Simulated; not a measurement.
# Sn4I4Ni4, PBE: a self-consistent calculation at fixed positions

Program: an electronic-structure code (development build), plane waves with its own PAW datasets. The cell is a known structure type with other elements put in, then strained and with its atoms displaced. It was generated, and needn't be a real material.

## Input

Lengths are in Å, energies in eV and positions fractional. Keys for the starting density, mixing and convergence are left out.

```yaml
crystal:
  lattice:
    - [7.807377, 0.015212, 0.045523]
    - [0.009376, 4.819124, -0.058788]
    - [0.048009, -0.100584, 8.039895]
  atoms:
    - { symbol: Sn, position: [0.29452, 0.233068, 0.396284] }
    - { symbol: Sn, position: [0.190197, 0.761691, 0.910728] }
    - { symbol: Sn, position: [0.79804, 0.247411, 0.087809] }
    - { symbol: Sn, position: [0.691723, 0.743564, 0.595919] }
    - { symbol: I, position: [0.989709, 0.252365, 0.702255] }
    - { symbol: I, position: [0.507091, 0.745645, 0.205329] }
    - { symbol: I, position: [0.499769, 0.236352, 0.801136] }
    - { symbol: I, position: [0.006484, 0.748374, 0.300031] }
    - { symbol: Ni, position: [0.212806, 0.236404, 0.08847] }
    - { symbol: Ni, position: [0.291023, 0.756446, 0.587881] }
    - { symbol: Ni, position: [0.699012, 0.253026, 0.40268] }
    - { symbol: Ni, position: [0.799635, 0.754295, 0.915437] }
kpoints:
  mp_grid: { grid: [3, 4, 3], shift: [0.0, 0.5, 0.0] }
magnetization:
  spin_polarized: false
scf:
  occupations: { method: fermi_dirac }
  lower_state_search: "off"
hamiltonian:
  pseudopotentials: { kind: paw }
  xc: pbe
basis:
  ecutwfc: 420
```

## Result

- Free energy: -77502.6301 eV per cell, -6458.5525 eV per atom (its zero depends on the PAW datasets)
- Energy extrapolated to zero smearing: -77502.4714 eV per cell
- Valence electrons: 196
- k-points at the start of the run: 18
- Spin: not polarised

Electrons near each atom are the smooth valence density's integral over a sphere (radii in Å: Sn 1.40, I 1.40, Ni 1.38). The spheres may overlap, only waves up to 11 Å⁻¹ are summed, and the values aren't ionic charges.

| Atom | Electrons |
|---|---|
| Sn 1 | 12.12 |
| Sn 2 | 12.10 |
| Sn 3 | 12.12 |
| Sn 4 | 12.08 |
| I 5 | 15.02 |
| I 6 | 15.02 |
| I 7 | 15.01 |
| I 8 | 15.02 |
| Ni 9 | 17.29 |
| Ni 10 | 17.21 |
| Ni 11 | 17.23 |
| Ni 12 | 17.26 |

Long-wave Fourier components of the smooth valence density, as its integral over the cell times exp(-iG·r), in electrons:

| h k l | d, Å | Re | Im |
|---|---|---|---|
| 0 0 1 | 8.038 | 1.54 | -1.74 |
| 1 0 0 | 7.807 | -0.17 | 0.33 |
| 1 0 1 | 5.634 | 9.58 | 2.55 |
| 1 0 -1 | 5.567 | 12.0 | -0.58 |
| 0 1 0 | 4.818 | 4.30 | 0.11 |
| 0 1 -1 | 4.178 | 9.01 | -2.04 |
| 1 1 0 | 4.108 | 0.08 | -1.80 |
| 1 -1 0 | 4.093 | -1.08 | -5.68 |
| 0 1 1 | 4.088 | -5.48 | -0.55 |
| 0 0 2 | 4.019 | 0.50 | 1.87 |
| 2 0 0 | 3.904 | -33.3 | -2.49 |
| 1 -1 1 | 3.688 | 18.3 | -3.56 |
| 1 1 -1 | 3.680 | -18.4 | 2.72 |
| 1 1 1 | 3.636 | -18.4 | 2.43 |

This state isn't known to be the ground state.
